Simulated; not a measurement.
# Ti3Ga2, a composed functional: a self-consistent calculation at fixed positions

Program: an electronic-structure code (development build), plane waves with its own PAW datasets. The cell is a known structure type with other elements put in, then strained and with its atoms displaced. It was generated, and needn't be a real material.

## Input

Lengths are in Å, energies in eV and positions fractional. Keys for the starting density, mixing and convergence are left out.

```yaml
crystal:
  lattice:
    - [2.216322, -3.929243, 0.039228]
    - [-2.211843, 1.264285, 4.746175]
    - [-2.440938, -4.058925, -0.035583]
  atoms:
    - { symbol: Ti, position: [0.778985, 0.174866, 0.558831] }
    - { symbol: Ti, position: [0.247443, 0.825929, 0.399775] }
    - { symbol: Ti, position: [0.978531, 0.998522, 0.062145] }
    - { symbol: Ga, position: [0.747484, 0.480229, 0.146993] }
    - { symbol: Ga, position: [0.424419, 0.63005, 0.785757] }
kpoints:
  mp_grid: { grid: [5, 4, 5], shift: [0.0, 0.5, 0.0] }
magnetization:
  spin_polarized: false
scf:
  occupations: { method: fermi_dirac, width: 0.018 }
  lower_state_search: "off"
hamiltonian:
  pseudopotentials: { kind: paw }
  xc: { exchange: r2scan, correlation: pbe }
basis:
  ecutwfc: 500
```

## Result

- Free energy: -15090.7959 eV per cell, -3018.1592 eV per atom (its zero depends on the PAW datasets)
- Energy extrapolated to zero smearing: -15090.7933 eV per cell
- Valence electrons: 62
- k-points at the start of the run: 50
- Spin: not polarised

Electrons near each atom are the smooth valence density's integral over a sphere (radii in Å: Ti 1.40, Ga 1.40). The spheres may overlap, only waves up to 11 Å⁻¹ are summed, and the values aren't ionic charges.

| Atom | Electrons |
|---|---|
| Ti 1 | 10.88 |
| Ti 2 | 10.84 |
| Ti 3 | 11.06 |
| Ga 4 | 12.17 |
| Ga 5 | 12.15 |

Long-wave Fourier components of the smooth valence density, as its integral over the cell times exp(-iG·r), in electrons:

| h k l | d, Å | Re | Im |
|---|---|---|---|
| 0 1 0 | 4.782 | 0.00 | 6.80 |
| 0 0 1 | 3.989 | 1.37 | -3.59 |
| 1 0 1 | 3.846 | 9.38 | -6.31 |
| 1 -1 0 | 3.757 | -4.12 | 1.86 |
| 0 1 1 | 3.530 | -7.56 | -0.95 |
| 1 0 0 | 3.484 | 0.68 | 6.37 |
| 1 -1 1 | 3.483 | -1.49 | -2.10 |
| 0 1 -1 | 2.743 | -4.34 | 3.86 |
| 1 1 1 | 2.670 | -8.06 | -1.09 |
| 1 -2 0 | 2.610 | 1.53 | 2.56 |
| 0 2 0 | 2.391 | 6.33 | -5.75 |
| 1 0 2 | 2.366 | 30.1 | -3.52 |
| 1 1 0 | 2.348 | 24.8 | -10.3 |
| 1 -2 1 | 2.327 | 31.4 | 4.50 |

This state isn't known to be the ground state.
